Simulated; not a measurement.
# CaO, r2SCAN: a self-consistent calculation at fixed positions

Program: an electronic-structure code (development build), plane waves with its own PAW datasets. The cell matches entry 9006713 of the Crystallography Open Database, at 0.966 times its volume per atom.

## Input

Lengths are in Å, energies in eV and positions fractional. Keys for the starting density, mixing and convergence are left out.

```yaml
crystal:
  lattice:
    - [0.0, 2.38220083, 2.38220083]
    - [2.38220083, 0.0, 2.38220083]
    - [2.38220083, 2.38220083, 0.0]
  atoms:
    - { symbol: Ca, position: [0.0, 0.0, 0.0] }
    - { symbol: O, position: [0.5, 0.5, 0.5] }
kpoints:
  mp_grid: { grid: [6, 6, 6], shift: [0.0, 0.0, 0.0] }
magnetization:
  spin_polarized: false
scf:
  occupations: { method: gaussian, width: 0.1359 }
  lower_state_search: "off"
hamiltonian:
  pseudopotentials: { kind: paw }
  xc: r2scan
basis:
  ecutwfc: 500
```

## Result

- Free energy: -2394.0904 eV per cell, -1197.0452 eV per atom (its zero depends on the PAW datasets)
- Energy extrapolated to zero smearing: -2394.0904 eV per cell
- Valence electrons: 16
- k-points at the start of the run: 16
- Spin: not polarised

Electrons near each atom are the smooth valence density's integral over a sphere (radii in Å: Ca 1.40, O 0.95). The spheres may overlap, only waves up to 11 Å⁻¹ are summed, and the values aren't ionic charges.

| Atom | Electrons |
|---|---|
| Ca 1 | 8.67 |
| O 2 | 5.72 |

Long-wave Fourier components of the smooth valence density, as its integral over the cell times exp(-iG·r), in electrons:

| h k l | d, Å | Re | Im |
|---|---|---|---|
| 0 0 1 | 2.751 | 0.91 | 0.00 |
| 0 1 0 | 2.751 | 0.91 | 0.00 |
| 1 0 0 | 2.751 | 0.91 | 0.00 |
| 1 1 1 | 2.751 | 0.91 | 0.00 |
| 0 1 1 | 2.382 | 8.36 | 0.00 |
| 1 0 1 | 2.382 | 8.36 | 0.00 |
| 1 1 0 | 2.382 | 8.36 | 0.00 |
| 1 2 1 | 1.685 | 4.85 | 0.00 |
| 2 1 1 | 1.685 | 4.85 | 0.00 |
| 0 1 -1 | 1.685 | 4.85 | 0.00 |
| 1 0 -1 | 1.685 | 4.85 | 0.00 |
| 1 1 2 | 1.685 | 4.85 | 0.00 |
| 1 -1 0 | 1.685 | 4.85 | 0.00 |
| 0 1 2 | 1.437 | 0.20 | 0.00 |

This state isn't known to be the ground state.
